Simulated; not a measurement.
# CB2TbNi2, PBE +U: a self-consistent calculation at fixed positions

Program: an electronic-structure code (development build), plane waves with its own PAW datasets. The cell is strained, with displaced atoms. It was generated, and needn't be a real material.

## Input

Lengths are in Å, energies in eV and positions fractional. Keys for the starting density, mixing and convergence are left out.

```yaml
crystal:
  lattice:
    - [-0.000224, 3.48959, 0.032586]
    - [3.481089, -0.000224, 0.024254]
    - [1.704715, 1.696696, -5.163461]
  atoms:
    - { symbol: C, position: [0.979072, 0.022573, 0.027018] }
    - { symbol: B, position: [0.155505, 0.134791, 0.72235] }
    - { symbol: B, position: [0.835449, 0.835417, 0.271578] }
    - { symbol: Tb, position: [0.458099, 0.491185, 0.0168] }
    - { symbol: Ni, position: [0.761431, 0.226759, 0.493387] }
    - { symbol: Ni, position: [0.24886, 0.718051, 0.481755] }
kpoints:
  mp_grid: { grid: [5, 5, 4], shift: [0.0, 0.5, 0.5] }
magnetization:
  spin_polarized: true
scf:
  occupations: { method: fermi_dirac }
hamiltonian:
  pseudopotentials: { kind: paw }
  xc: pbe
  hubbard:
    projectors: all-electron-ortho-atomic
    sites: [{ species: Ni, l: d, u_eff: 4.28 }]
basis:
  ecutwfc: 420
```

## Result

- Free energy: -22183.3468 eV per cell, -3697.2245 eV per atom (its zero depends on the PAW datasets)
- Energy extrapolated to zero smearing: -22183.2347 eV per cell
- Valence electrons: 65
- k-points at the start of the run: 50
- Spin: collinear
- Total spin moment of the cell: about 5.9 μB

Electrons near each atom are the smooth valence density's integral over a sphere (radii in Å: C 1.06, B 1.15, Tb 1.40, Ni 1.38). The spheres may overlap, only waves up to 11 Å⁻¹ are summed, and the values aren't ionic charges. The spin moments are the program's own, from other spheres that don't overlap.

| Atom | Electrons | Spin moment, μB |
|---|---|---|
| C 1 | 4.48 | -0.01 |
| B 2 | 3.12 | -0.01 |
| B 3 | 3.90 | 0.00 |
| Tb 4 | 16.94 | 5.82 |
| Ni 5 | 18.25 | 0.03 |
| Ni 6 | 18.28 | 0.04 |

Long-wave Fourier components of the smooth valence density, as its integral over the cell times exp(-iG·r), in electrons:

| h k l | d, Å | Re | Im |
|---|---|---|---|
| 0 0 1 | 5.191 | -14.3 | -4.80 |
| 1 0 0 | 3.326 | -6.51 | -2.84 |
| 0 1 0 | 3.314 | -8.66 | -0.98 |
| 1 0 1 | 3.289 | -9.31 | -2.07 |
| 0 1 1 | 3.287 | -5.78 | 0.48 |
| 0 0 2 | 2.595 | 34.8 | 0.95 |
| 1 0 -1 | 2.480 | -9.03 | -2.87 |
| 0 1 -1 | 2.471 | -9.54 | -1.60 |
| 1 -1 0 | 2.465 | -10.7 | 7.42 |
| 1 1 1 | 2.464 | -10.6 | -3.33 |
| 0 1 2 | 2.437 | -11.5 | -0.50 |
| 1 0 2 | 2.434 | -6.35 | -0.74 |
| 1 1 0 | 2.246 | 32.1 | 5.97 |
| 1 -1 -1 | 2.229 | 31.3 | -2.90 |

This state isn't known to be the ground state. An open f shell has many self-consistent states, and a run often ends in a higher one.
